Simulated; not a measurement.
# Ca2MgO6B2, r2SCAN: a self-consistent calculation at fixed positions

Program: an electronic-structure code (development build), plane waves with its own PAW datasets. The cell is a known structure type with other elements put in, then strained and with its atoms displaced. It was generated, and needn't be a real material.

## Input

Lengths are in Å, energies in eV and positions fractional. Keys for the starting density, mixing and convergence are left out.

```yaml
crystal:
  lattice:
    - [0.003177, 5.03789, -0.016227]
    - [4.382948, -2.516159, -0.033939]
    - [2.89004, 0.018647, -5.357025]
  atoms:
    - { symbol: Ca, position: [0.273233, 0.554899, 0.17814] }
    - { symbol: Ca, position: [0.711683, 0.431557, 0.802023] }
    - { symbol: Mg, position: [0.512701, 0.994943, 0.507538] }
    - { symbol: O, position: [0.71761, 0.939079, 0.783329] }
    - { symbol: O, position: [0.797508, 0.047731, 0.249196] }
    - { symbol: O, position: [0.24015, 0.02289, 0.213946] }
    - { symbol: O, position: [0.19234, 0.952911, 0.790602] }
    - { symbol: O, position: [0.276747, 0.473749, 0.6628] }
    - { symbol: O, position: [0.797436, 0.557192, 0.329313] }
    - { symbol: B, position: [0.071289, 0.1422, 0.746699] }
    - { symbol: B, position: [0.910616, 0.863637, 0.26933] }
kpoints:
  mp_grid: { grid: [4, 5, 4], shift: [0.0, 0.0, 0.0] }
magnetization:
  spin_polarized: false
scf:
  occupations: { method: tetrahedron }
  lower_state_search: "off"
hamiltonian:
  pseudopotentials: { kind: paw }
  xc: r2scan
basis:
  ecutwfc: 500
```

## Result

- Free energy: -9309.9668 eV per cell, -846.3606 eV per atom (its zero depends on the PAW datasets)
- Valence electrons: 72
- k-points at the start of the run: 42
- Spin: not polarised

Electrons near each atom are the smooth valence density's integral over a sphere (radii in Å: Ca 1.40, Mg 1.40, O 0.95, B 1.15). The spheres may overlap, only waves up to 11 Å⁻¹ are summed, and the values aren't ionic charges.

| Atom | Electrons |
|---|---|
| Ca 1 | 8.42 |
| Ca 2 | 8.41 |
| Mg 3 | 9.72 |
| O 4 | 5.85 |
| O 5 | 6.04 |
| O 6 | 5.90 |
| O 7 | 5.98 |
| O 8 | 5.99 |
| O 9 | 6.06 |
| B 10 | 5.56 |
| B 11 | 6.55 |

Long-wave Fourier components of the smooth valence density, as its integral over the cell times exp(-iG·r), in electrons:

| h k l | d, Å | Re | Im |
|---|---|---|---|
| 0 0 1 | 5.329 | -4.64 | 0.43 |
| 0 1 1 | 4.232 | -0.24 | -0.43 |
| 1 -1 0 | 4.216 | -3.01 | 0.79 |
| 1 0 0 | 4.208 | -4.36 | 0.49 |
| 1 0 1 | 3.847 | 4.44 | -6.66 |
| 0 1 0 | 3.839 | 7.38 | 1.84 |
| 1 -1 -1 | 3.825 | 3.65 | -2.44 |
| 0 1 2 | 2.959 | 0.03 | 2.42 |
| 1 -1 1 | 2.954 | 7.40 | -0.63 |
| 1 0 -1 | 2.939 | 7.79 | 1.36 |
| 0 0 2 | 2.664 | -22.3 | 0.34 |
| 1 0 2 | 2.590 | -24.5 | 1.34 |
| 0 1 -1 | 2.579 | -5.68 | 0.16 |
| 1 -1 -2 | 2.575 | -21.7 | 1.23 |

This state isn't known to be the ground state.
